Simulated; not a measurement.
# Ir4Sb4S4, LDA: a self-consistent calculation at fixed positions

Program: an electronic-structure code (development build), plane waves with its own PAW datasets. The cell matches entry 9001248 of the Crystallography Open Database, at 0.975 times its volume per atom.

## Input

Lengths are in Å, energies in eV and positions fractional. Keys for the starting density, mixing and convergence are left out.

```yaml
crystal:
  lattice:
    - [5.974217, 0.0, 0.0]
    - [0.0, 5.974217, 0.0]
    - [0.0, 0.0, 5.974217]
  atoms:
    - { symbol: Ir, position: [0.9933, 0.2612, 0.0022] }
    - { symbol: Ir, position: [0.0067, 0.7388, 0.5022] }
    - { symbol: Ir, position: [0.5067, 0.2612, 0.5022] }
    - { symbol: Ir, position: [0.4933, 0.7388, 0.0022] }
    - { symbol: Sb, position: [0.3776, 0.6276, 0.3776] }
    - { symbol: Sb, position: [0.6224, 0.3724, 0.8776] }
    - { symbol: Sb, position: [0.1224, 0.6276, 0.8776] }
    - { symbol: Sb, position: [0.8776, 0.3724, 0.3776] }
    - { symbol: S, position: [0.6224, 0.8724, 0.6224] }
    - { symbol: S, position: [0.3776, 0.1276, 0.1224] }
    - { symbol: S, position: [0.8776, 0.8724, 0.1224] }
    - { symbol: S, position: [0.1224, 0.1276, 0.6224] }
kpoints:
  mp_grid: { grid: [3, 3, 3], shift: [0.5, 0.5, 0.5] }
magnetization:
  spin_polarized: false
scf:
  occupations: { method: fermi_dirac, width: 0.0263 }
  lower_state_search: "off"
hamiltonian:
  pseudopotentials: { kind: paw }
  xc: lda
basis:
  ecutwfc: 420
```

## Result

- Free energy: -75479.6023 eV per cell, -6289.9669 eV per atom (its zero depends on the PAW datasets)
- Energy extrapolated to zero smearing: -75479.6023 eV per cell
- Valence electrons: 152
- k-points at the start of the run: 8
- Spin: not polarised

Electrons near each atom are the smooth valence density's integral over a sphere (radii in Å: Ir 1.40, Sb 1.40, S 1.32). The spheres may overlap, only waves up to 11 Å⁻¹ are summed, and the values aren't ionic charges.

| Atom | Electrons |
|---|---|
| Ir 1 | 16.40 |
| Ir 2 | 16.40 |
| Ir 3 | 16.40 |
| Ir 4 | 16.40 |
| Sb 5 | 13.63 |
| Sb 6 | 13.63 |
| Sb 7 | 13.63 |
| Sb 8 | 13.63 |
| S 9 | 5.38 |
| S 10 | 5.38 |
| S 11 | 5.38 |
| S 12 | 5.38 |

Long-wave Fourier components of the smooth valence density, as its integral over the cell times exp(-iG·r), in electrons:

| h k l | d, Å | Re | Im |
|---|---|---|---|
| 0 1 0 | 5.974 | -26.3 | 0.00 |
| 1 1 0 | 4.224 | 16.7 | 0.00 |
| 1 -1 0 | 4.224 | -16.7 | 0.00 |
| 1 1 1 | 3.449 | -10.3 | -25.6 |
| 1 1 -1 | 3.449 | 10.3 | -25.6 |
| 1 -1 1 | 3.449 | 10.3 | 25.6 |
| 1 -1 -1 | 3.449 | -10.3 | 25.6 |
| 0 0 2 | 2.987 | 41.3 | 23.9 |
| 0 2 0 | 2.987 | -40.8 | 0.00 |
| 2 0 0 | 2.987 | 41.2 | 0.00 |
| 0 1 2 | 2.672 | -3.34 | -27.8 |
| 0 1 -2 | 2.672 | -3.34 | 27.8 |
| 1 2 0 | 2.672 | -28.2 | 0.00 |
| 1 -2 0 | 2.672 | 28.2 | 0.00 |

This state isn't known to be the ground state.
